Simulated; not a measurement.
# Co8Tb4, PBE +U: a self-consistent calculation at fixed positions

Program: an electronic-structure code (development build), plane waves with its own PAW datasets. The cell matches entry 1525492 of the Crystallography Open Database, at 1.040 times its volume per atom.

## Input

Lengths are in Å, energies in eV and positions fractional. Keys for the starting density, mixing and convergence are left out.

```yaml
crystal:
  lattice:
    - [0.0, 2.9773233, 8.4563025]
    - [-2.57843136, -1.48865152, 8.4563025]
    - [2.57843136, -1.48865152, 8.4563025]
  atoms:
    - { symbol: Co, position: [0.0, 0.5, 0.5], spin: 3.0 }
    - { symbol: Co, position: [0.5, 0.0, 0.0], spin: 3.0 }
    - { symbol: Co, position: [0.0, 0.5, 0.0], spin: 3.0 }
    - { symbol: Co, position: [0.5, 0.0, 0.5], spin: 3.0 }
    - { symbol: Co, position: [0.0, 0.0, 0.5], spin: 3.0 }
    - { symbol: Co, position: [0.5, 0.5, 0.0], spin: 3.0 }
    - { symbol: Co, position: [0.25, 0.25, 0.25], spin: 3.0 }
    - { symbol: Co, position: [0.75, 0.75, 0.75], spin: 3.0 }
    - { symbol: Tb, position: [0.0625, 0.0625, 0.0625], spin: 6.0 }
    - { symbol: Tb, position: [0.5625, 0.5625, 0.5625], spin: 6.0 }
    - { symbol: Tb, position: [0.4375, 0.4375, 0.4375], spin: 6.0 }
    - { symbol: Tb, position: [0.9375, 0.9375, 0.9375], spin: 6.0 }
kpoints:
  mp_grid: { grid: [4, 4, 4], shift: [0.5, 0.5, 0.5] }
magnetization:
  spin_polarized: true
scf:
  occupations: { method: fermi_dirac }
hamiltonian:
  pseudopotentials: { kind: paw }
  xc: pbe
  hubbard:
    projectors: all-electron-ortho-atomic
    sites:
      - { species: Co, l: d, u_eff: 6.82 }
      - { species: Tb, l: f, u_eff: 6.19 }
basis:
  ecutwfc: 420
```

## Result

- Free energy: -80759.7808 eV per cell, -6729.9817 eV per atom (its zero depends on the PAW datasets)
- Energy extrapolated to zero smearing: -80759.6485 eV per cell
- Valence electrons: 212
- k-points at the start of the run: 32 (the crystal's symmetry wasn't imposed)
- Spin: collinear

Electrons near each atom are the smooth valence density's integral over a sphere (radii in Å: Co 1.39, Tb 1.40). The spheres may overlap, only waves up to 11 Å⁻¹ are summed, and the values aren't ionic charges. The spin moments are the program's own, from other spheres that don't overlap.

| Atom | Electrons | Spin moment, μB |
|---|---|---|
| Co 1 | 16.65 | -1.87 |
| Co 2 | 16.65 | -1.87 |
| Co 3 | 16.65 | -1.87 |
| Co 4 | 16.65 | -1.87 |
| Co 5 | 16.65 | -1.87 |
| Co 6 | 16.65 | -1.87 |
| Co 7 | 16.66 | -1.86 |
| Co 8 | 16.66 | -1.86 |
| Tb 9 | 16.94 | 6.34 |
| Tb 10 | 16.94 | 6.34 |
| Tb 11 | 16.94 | 6.34 |
| Tb 12 | 16.94 | 6.34 |

Long-wave Fourier components of the smooth valence density, as its integral over the cell times exp(-iG·r), in electrons:

| h k l | d, Å | Re | Im |
|---|---|---|---|
| 2 2 2 | 4.228 | 17.4 | 0.00 |
| 1 0 1 | 4.213 | -17.5 | 0.00 |
| 1 1 0 | 4.213 | -17.5 | 0.00 |
| 0 1 1 | 4.213 | -17.5 | 0.00 |
| 3 2 3 | 2.586 | -40.3 | 0.00 |
| 3 3 2 | 2.586 | -40.3 | 0.00 |
| 2 3 3 | 2.586 | -40.3 | 0.00 |
| 1 0 -1 | 2.578 | 40.2 | 0.00 |
| 1 -1 0 | 2.578 | 40.2 | 0.00 |
| 0 1 -1 | 2.578 | 40.2 | 0.00 |
| 4 3 3 | 2.206 | -65.8 | 0.00 |
| 3 3 4 | 2.206 | -65.8 | 0.00 |
| 3 4 3 | 2.206 | -65.8 | 0.00 |
| 3 1 2 | 2.201 | -65.6 | 0.00 |

This state isn't known to be the ground state. An open f shell has many self-consistent states, and a run often ends in a higher one.
